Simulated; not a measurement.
# Na2Cl8Mn3, PBE: a self-consistent calculation at fixed positions

Program: an electronic-structure code (development build), plane waves with its own PAW datasets. The cell is strained, with displaced atoms. It was generated, and needn't be a real material.

## Input

Lengths are in Å, energies in eV and positions fractional. Keys for the starting density, mixing and convergence are left out.

```yaml
crystal:
  lattice:
    - [7.492687, 0.083622, 0.05988]
    - [-3.673925, 6.193797, -0.171957]
    - [-3.66976, 1.893104, 6.619828]
  atoms:
    - { symbol: Na, position: [0.132594, 0.825348, 0.478164] }
    - { symbol: Na, position: [0.82554, 0.141831, 0.520469] }
    - { symbol: Cl, position: [0.897432, 0.089256, 0.220927] }
    - { symbol: Cl, position: [0.902179, 0.582163, 0.218351] }
    - { symbol: Cl, position: [0.401744, 0.079834, 0.229207] }
    - { symbol: Cl, position: [0.084532, 0.899603, 0.772369] }
    - { symbol: Cl, position: [0.561519, 0.935749, 0.750719] }
    - { symbol: Cl, position: [0.106905, 0.439043, 0.766147] }
    - { symbol: Mn, position: [0.489154, 0.977001, 0.009205] }
    - { symbol: Mn, position: [0.001675, 0.511572, 0.000726] }
    - { symbol: Mn, position: [0.486656, 0.515965, 0.996037] }
    - { symbol: Cl, position: [0.410909, 0.596104, 0.21937] }
    - { symbol: Cl, position: [0.574094, 0.400092, 0.795798] }
kpoints:
  mp_grid: { grid: [3, 3, 3], shift: [0.5, 0.5, 0.0] }
magnetization:
  spin_polarized: false
scf:
  occupations: { method: fermi_dirac }
  lower_state_search: "off"
hamiltonian:
  pseudopotentials: { kind: paw }
  xc: pbe
basis:
  ecutwfc: 420
```

## Result

- Free energy: -23313.6067 eV per cell, -1793.3544 eV per atom (its zero depends on the PAW datasets)
- Energy extrapolated to zero smearing: -23313.2516 eV per cell
- Valence electrons: 119
- k-points at the start of the run: 14
- Spin: not polarised

Electrons near each atom are the smooth valence density's integral over a sphere (radii in Å: Na 1.40, Cl 1.28, Mn 1.40). The spheres may overlap, only waves up to 11 Å⁻¹ are summed, and the values aren't ionic charges.

| Atom | Electrons |
|---|---|
| Na 1 | 8.29 |
| Na 2 | 8.23 |
| Cl 3 | 6.18 |
| Cl 4 | 6.21 |
| Cl 5 | 6.17 |
| Cl 6 | 6.20 |
| Cl 7 | 6.20 |
| Cl 8 | 6.21 |
| Mn 9 | 14.01 |
| Mn 10 | 13.94 |
| Mn 11 | 13.99 |
| Cl 12 | 6.19 |
| Cl 13 | 6.15 |

Long-wave Fourier components of the smooth valence density, as its integral over the cell times exp(-iG·r), in electrons:

| h k l | d, Å | Re | Im |
|---|---|---|---|
| 0 0 1 | 6.691 | 32.3 | -0.52 |
| 1 0 0 | 6.157 | -5.45 | -2.39 |
| 0 1 0 | 6.026 | -4.41 | 5.56 |
| 1 -1 -1 | 5.995 | -5.92 | 1.72 |
| 1 0 -1 | 5.470 | -22.4 | -2.56 |
| 1 -1 0 | 5.460 | -21.8 | 1.36 |
| 0 1 1 | 5.191 | -21.1 | 1.80 |
| 0 1 -1 | 3.996 | -22.6 | 3.55 |
| 1 0 1 | 3.953 | -19.6 | -3.18 |
| 1 -1 -2 | 3.870 | -20.9 | -0.86 |
| 2 -1 -1 | 3.745 | 3.11 | -2.31 |
| 1 1 0 | 3.669 | 2.89 | 3.27 |
| 1 -2 -1 | 3.597 | 3.04 | 1.13 |
| 1 -1 1 | 3.452 | -6.21 | 1.32 |

This state isn't known to be the ground state.
